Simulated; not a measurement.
# Hg4Cu2Hf2, PBE +U: a self-consistent calculation at fixed positions

Program: an electronic-structure code (development build), plane waves with its own PAW datasets. The cell is strained, with displaced atoms. It was generated, and needn't be a real material.

## Input

Lengths are in Å, energies in eV and positions fractional. Keys for the starting density, mixing and convergence are left out.

```yaml
crystal:
  lattice:
    - [-3.40493, 0.041913, 3.459268]
    - [3.459442, 0.1353, 3.51378]
    - [0.093387, 7.013751, 0.177212]
  atoms:
    - { symbol: Hg, position: [0.004915, 0.002022, 0.987507] }
    - { symbol: Hg, position: [0.49146, 0.482922, 0.482826] }
    - { symbol: Hg, position: [0.996061, 0.485074, 0.742824] }
    - { symbol: Hg, position: [0.498801, 0.015453, 0.230092] }
    - { symbol: Cu, position: [0.985093, 0.980508, 0.488872] }
    - { symbol: Cu, position: [0.507671, 0.510311, 0.997355] }
    - { symbol: Hf, position: [0.989952, 0.496044, 0.232408] }
    - { symbol: Hf, position: [0.499183, 0.022681, 0.749142] }
kpoints:
  mp_grid: { grid: [4, 4, 3], shift: [0.5, 0.5, 0.0] }
magnetization:
  spin_polarized: false
scf:
  occupations: { method: gaussian, width: 0.0869 }
  lower_state_search: "off"
hamiltonian:
  pseudopotentials: { kind: paw }
  xc: pbe
  hubbard:
    projectors: all-electron-ortho-atomic
    sites: [{ species: Hf, l: d, u_eff: 6.04 }]
basis:
  ecutwfc: 420
```

## Result

- Free energy: -99932.8653 eV per cell, -12491.6082 eV per atom (its zero depends on the PAW datasets)
- Energy extrapolated to zero smearing: -99932.8576 eV per cell
- Valence electrons: 170
- k-points at the start of the run: 24
- Spin: not polarised

Electrons near each atom are the smooth valence density's integral over a sphere (radii in Å: Hg 1.40, Cu 1.40, Hf 1.40). The spheres may overlap, only waves up to 11 Å⁻¹ are summed, and the values aren't ionic charges.

| Atom | Electrons |
|---|---|
| Hg 1 | 18.75 |
| Hg 2 | 18.70 |
| Hg 3 | 18.61 |
| Hg 4 | 18.60 |
| Cu 5 | 18.30 |
| Cu 6 | 18.38 |
| Hf 7 | 23.65 |
| Hf 8 | 23.66 |

Eigenvalues of the Hubbard occupation matrices (for one spin):

- Hf 7 5d: 0.12 0.15 0.19 0.25 0.77
- Hf 8 5d: 0.13 0.15 0.17 0.24 0.78

Long-wave Fourier components of the smooth valence density, as its integral over the cell times exp(-iG·r), in electrons:

| h k l | d, Å | Re | Im |
|---|---|---|---|
| 0 0 1 | 7.005 | 4.02 | -1.23 |
| 0 1 0 | 4.925 | -0.23 | -5.58 |
| 1 0 0 | 4.853 | -0.09 | 2.58 |
| 0 1 1 | 4.136 | 0.58 | 11.9 |
| 1 0 1 | 4.020 | -1.49 | -8.85 |
| 1 0 -1 | 3.959 | -3.42 | 8.25 |
| 0 1 -1 | 3.929 | -4.27 | -10.8 |
| 0 0 2 | 3.503 | -6.50 | -1.18 |
| 1 1 0 | 3.483 | -6.85 | 3.72 |
| 1 -1 0 | 3.431 | -6.18 | -5.12 |
| 1 1 1 | 3.183 | -3.28 | -8.86 |
| 1 -1 -1 | 3.114 | -2.42 | 1.98 |
| 1 1 -1 | 3.058 | -1.59 | -6.18 |
| 1 -1 1 | 3.050 | -3.13 | -0.36 |

This state isn't known to be the ground state.
